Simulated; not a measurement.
# Gd2H2Ge2Pt2, PBE: a self-consistent calculation at fixed positions

Program: an electronic-structure code (development build), plane waves with its own PAW datasets. The cell is a known structure type with other elements put in, at an estimated volume. It was generated, and needn't be a real material.

## Input

Lengths are in Å, energies in eV and positions fractional. Keys for the starting density, mixing and convergence are left out.

```yaml
crystal:
  lattice:
    - [4.064412, 0.0, 0.0]
    - [0.0, 4.064412, 0.0]
    - [0.0, 0.0, 7.781739]
  atoms:
    - { symbol: Gd, position: [0.25, 0.25, 0.6709] }
    - { symbol: Gd, position: [0.75, 0.75, 0.3291] }
    - { symbol: H, position: [0.25, 0.75, 0.5] }
    - { symbol: H, position: [0.75, 0.25, 0.5] }
    - { symbol: Ge, position: [0.25, 0.25, 0.1643] }
    - { symbol: Ge, position: [0.75, 0.75, 0.8357] }
    - { symbol: Pt, position: [0.75, 0.25, 0.0] }
    - { symbol: Pt, position: [0.25, 0.75, 0.0] }
kpoints:
  mp_grid: { grid: [5, 5, 3], shift: [0.0, 0.0, 0.0] }
magnetization:
  spin_polarized: false
scf:
  occupations: { method: fermi_dirac }
  lower_state_search: "off"
hamiltonian:
  pseudopotentials: { kind: paw }
  xc: pbe
basis:
  ecutwfc: 420
```

## Result

- Free energy: -52323.5912 eV per cell, -6540.4489 eV per atom (its zero depends on the PAW datasets)
- Energy extrapolated to zero smearing: -52322.7441 eV per cell
- Valence electrons: 102
- k-points at the start of the run: 12
- Spin: not polarised

Electrons near each atom are the smooth valence density's integral over a sphere (radii in Å: Gd 1.40, H 0.66, Ge 1.40, Pt 1.40). The spheres may overlap, only waves up to 11 Å⁻¹ are summed, and the values aren't ionic charges.

| Atom | Electrons |
|---|---|
| Gd 1 | 15.84 |
| Gd 2 | 15.84 |
| H 3 | 0.64 |
| H 4 | 0.64 |
| Ge 5 | 13.58 |
| Ge 6 | 13.58 |
| Pt 7 | 17.36 |
| Pt 8 | 17.36 |

Long-wave Fourier components of the smooth valence density, as its integral over the cell times exp(-iG·r), in electrons:

| h k l | d, Å | Re | Im |
|---|---|---|---|
| 0 0 1 | 7.782 | 29.1 | 0.00 |
| 0 0 2 | 3.891 | 3.63 | 0.00 |
| 0 1 1 | 3.603 | 2.96 | 0.00 |
| 0 1 -1 | 3.603 | -2.96 | 0.00 |
| 1 0 1 | 3.603 | 2.96 | 0.00 |
| 1 0 -1 | 3.603 | -2.96 | 0.00 |
| 1 1 0 | 2.874 | -16.8 | 0.00 |
| 1 -1 0 | 2.874 | 16.8 | 0.00 |
| 0 1 2 | 2.811 | -32.9 | 0.00 |
| 0 1 -2 | 2.811 | 32.9 | 0.00 |
| 1 0 2 | 2.811 | -32.9 | 0.00 |
| 1 0 -2 | 2.811 | 32.9 | 0.00 |
| 1 1 1 | 2.696 | 18.0 | 0.00 |
| 1 1 -1 | 2.696 | 18.0 | 0.00 |

This state isn't known to be the ground state.
